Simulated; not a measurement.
# Pb4Mg4Ba2, a composed functional: a self-consistent calculation at fixed positions

Program: an electronic-structure code (development build), plane waves with its own PAW datasets. The cell is a known structure type with other elements put in, at an estimated volume, with no exact symmetry. It was generated, and needn't be a real material.

## Input

Lengths are in Å, energies in eV and positions fractional. Keys for the starting density, mixing and convergence are left out.

```yaml
crystal:
  lattice:
    - [4.94024098, -0.00929754, 0.02501424]
    - [-0.00929754, 4.74630019, -0.04303769]
    - [0.06058526, -0.10423694, 12.12055881]
  atoms:
    - { symbol: Pb, position: [0.988943, 0.521339, 0.868139] }
    - { symbol: Pb, position: [0.493347, 0.987311, 0.130005] }
    - { symbol: Mg, position: [0.990488, 0.009643, 0.00556] }
    - { symbol: Mg, position: [0.506201, 0.494928, 0.000637] }
    - { symbol: Mg, position: [0.994516, 0.498886, 0.622237] }
    - { symbol: Mg, position: [0.512001, 0.006825, 0.371872] }
    - { symbol: Ba, position: [0.984811, 0.492099, 0.252073] }
    - { symbol: Ba, position: [0.493882, 0.992243, 0.744285] }
    - { symbol: Pb, position: [0.012453, 0.992272, 0.49806] }
    - { symbol: Pb, position: [0.489797, 0.499935, 0.500933] }
kpoints:
  mp_grid: { grid: [4, 4, 2], shift: [0.0, 0.5, 0.0] }
magnetization:
  spin_polarized: false
scf:
  occupations: { method: fermi_dirac }
  lower_state_search: "off"
hamiltonian:
  pseudopotentials: { kind: paw }
  xc: { exchange: { rpw86: 0.31, pbe: 0.69 }, correlation: pbe }
basis:
  ecutwfc: 420
```

## Result

- Free energy: -67374.0410 eV per cell, -6737.4041 eV per atom (its zero depends on the PAW datasets)
- Energy extrapolated to zero smearing: -67373.9888 eV per cell
- Valence electrons: 116
- k-points at the start of the run: 16
- Spin: not polarised

Electrons near each atom are the smooth valence density's integral over a sphere (radii in Å: Pb 1.40, Mg 1.40, Ba 1.40). The spheres may overlap, only waves up to 11 Å⁻¹ are summed, and the values aren't ionic charges.

| Atom | Electrons |
|---|---|
| Pb 1 | 12.21 |
| Pb 2 | 12.24 |
| Mg 3 | 8.95 |
| Mg 4 | 8.95 |
| Mg 5 | 9.04 |
| Mg 6 | 9.03 |
| Ba 7 | 7.37 |
| Ba 8 | 7.36 |
| Pb 9 | 12.20 |
| Pb 10 | 12.20 |

Long-wave Fourier components of the smooth valence density, as its integral over the cell times exp(-iG·r), in electrons:

| h k l | d, Å | Re | Im |
|---|---|---|---|
| 0 0 1 | 12.119 | -3.29 | -0.61 |
| 0 0 2 | 6.059 | 24.9 | -0.90 |
| 1 0 0 | 4.940 | -0.04 | 0.90 |
| 0 1 0 | 4.746 | 0.03 | 1.60 |
| 1 0 1 | 4.591 | 0.01 | 16.8 |
| 1 0 -1 | 4.559 | -0.40 | -13.0 |
| 0 1 -1 | 4.446 | 1.43 | 16.1 |
| 0 1 1 | 4.393 | -0.99 | -15.1 |
| 0 0 3 | 4.040 | -6.58 | -0.72 |
| 1 0 2 | 3.848 | -1.02 | 2.63 |
| 1 0 -2 | 3.810 | 1.68 | -4.27 |
| 0 1 -2 | 3.769 | -0.16 | 3.03 |
| 0 1 2 | 3.705 | -0.63 | -3.69 |
| 1 -1 0 | 3.429 | -8.30 | -1.69 |

This state isn't known to be the ground state.
